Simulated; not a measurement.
# Ta4O10, a composed functional: a self-consistent calculation at fixed positions

Program: an electronic-structure code (development build), plane waves with its own PAW datasets. The cell matches entry 2102123 of the Crystallography Open Database, at 1.000 times its volume per atom.

## Input

Lengths are in Å, energies in eV and positions fractional. Keys for the starting density, mixing and convergence are left out.

```yaml
crystal:
  lattice:
    - [6.39265, 2.42685, 0.0]
    - [6.39265, -2.42685, 0.0]
    - [1.36195, 0.0, -5.35719]
  atoms:
    - { symbol: Ta, position: [0.3865, 0.8925, 0.7377] }
    - { symbol: Ta, position: [0.1075, 0.6135, 0.7623] }
    - { symbol: Ta, position: [0.6135, 0.1075, 0.2623] }
    - { symbol: Ta, position: [0.8925, 0.3865, 0.2377] }
    - { symbol: O, position: [0.102, 0.898, 0.75] }
    - { symbol: O, position: [0.898, 0.102, 0.25] }
    - { symbol: O, position: [0.44, 0.338, 0.01] }
    - { symbol: O, position: [0.662, 0.56, 0.49] }
    - { symbol: O, position: [0.56, 0.662, 0.99] }
    - { symbol: O, position: [0.338, 0.44, 0.51] }
    - { symbol: O, position: [0.73, 0.868, 0.645] }
    - { symbol: O, position: [0.132, 0.27, 0.855] }
    - { symbol: O, position: [0.27, 0.132, 0.355] }
    - { symbol: O, position: [0.868, 0.73, 0.145] }
kpoints:
  mp_grid: { grid: [4, 4, 4], shift: [0.0, 0.0, 0.5] }
magnetization:
  spin_polarized: false
scf:
  occupations: { method: gaussian, width: 0.1333 }
  lower_state_search: "off"
hamiltonian:
  pseudopotentials: { kind: paw }
  xc:
    exchange: { pbe: { weight: 1.0, kappa: 0.803, mu: 0.1222 } }
    correlation: { pbe: { weight: 1.0, beta: 0.0611 } }
basis:
  ecutwfc: 420
```

## Result

- Free energy: -44784.6615 eV per cell, -3198.9044 eV per atom (its zero depends on the PAW datasets)
- Energy extrapolated to zero smearing: -44784.6615 eV per cell
- Valence electrons: 112
- k-points at the start of the run: 20
- Spin: not polarised

Electrons near each atom are the smooth valence density's integral over a sphere (radii in Å: Ta 1.40, O 0.95). The spheres may overlap, only waves up to 11 Å⁻¹ are summed, and the values aren't ionic charges.

| Atom | Electrons |
|---|---|
| Ta 1 | 12.51 |
| Ta 2 | 12.51 |
| Ta 3 | 12.51 |
| Ta 4 | 12.51 |
| O 5 | 5.81 |
| O 6 | 5.81 |
| O 7 | 5.94 |
| O 8 | 5.94 |
| O 9 | 5.94 |
| O 10 | 5.94 |
| O 11 | 5.79 |
| O 12 | 5.79 |
| O 13 | 5.79 |
| O 14 | 5.79 |

Long-wave Fourier components of the smooth valence density, as its integral over the cell times exp(-iG·r), in electrons:

| h k l | d, Å | Re | Im |
|---|---|---|---|
| 1 1 0 | 6.196 | -10.8 | 0.00 |
| 0 1 0 | 4.519 | -0.62 | 0.00 |
| 1 0 0 | 4.519 | -0.62 | 0.00 |
| 0 1 1 | 3.618 | -26.4 | 0.00 |
| 1 0 1 | 3.618 | 26.4 | 0.00 |
| 0 1 -1 | 3.311 | 19.8 | 0.00 |
| 1 0 -1 | 3.311 | -19.8 | 0.00 |
| 1 2 0 | 3.146 | 2.28 | 0.00 |
| 2 1 0 | 3.146 | 2.28 | 0.00 |
| 2 2 0 | 3.098 | -26.8 | 0.00 |
| 1 2 1 | 2.966 | 18.8 | 0.00 |
| 2 1 1 | 2.966 | -18.8 | 0.00 |
| 1 1 2 | 2.714 | 10.2 | 0.00 |
| 0 0 2 | 2.679 | -18.3 | 0.00 |

This state isn't known to be the ground state.
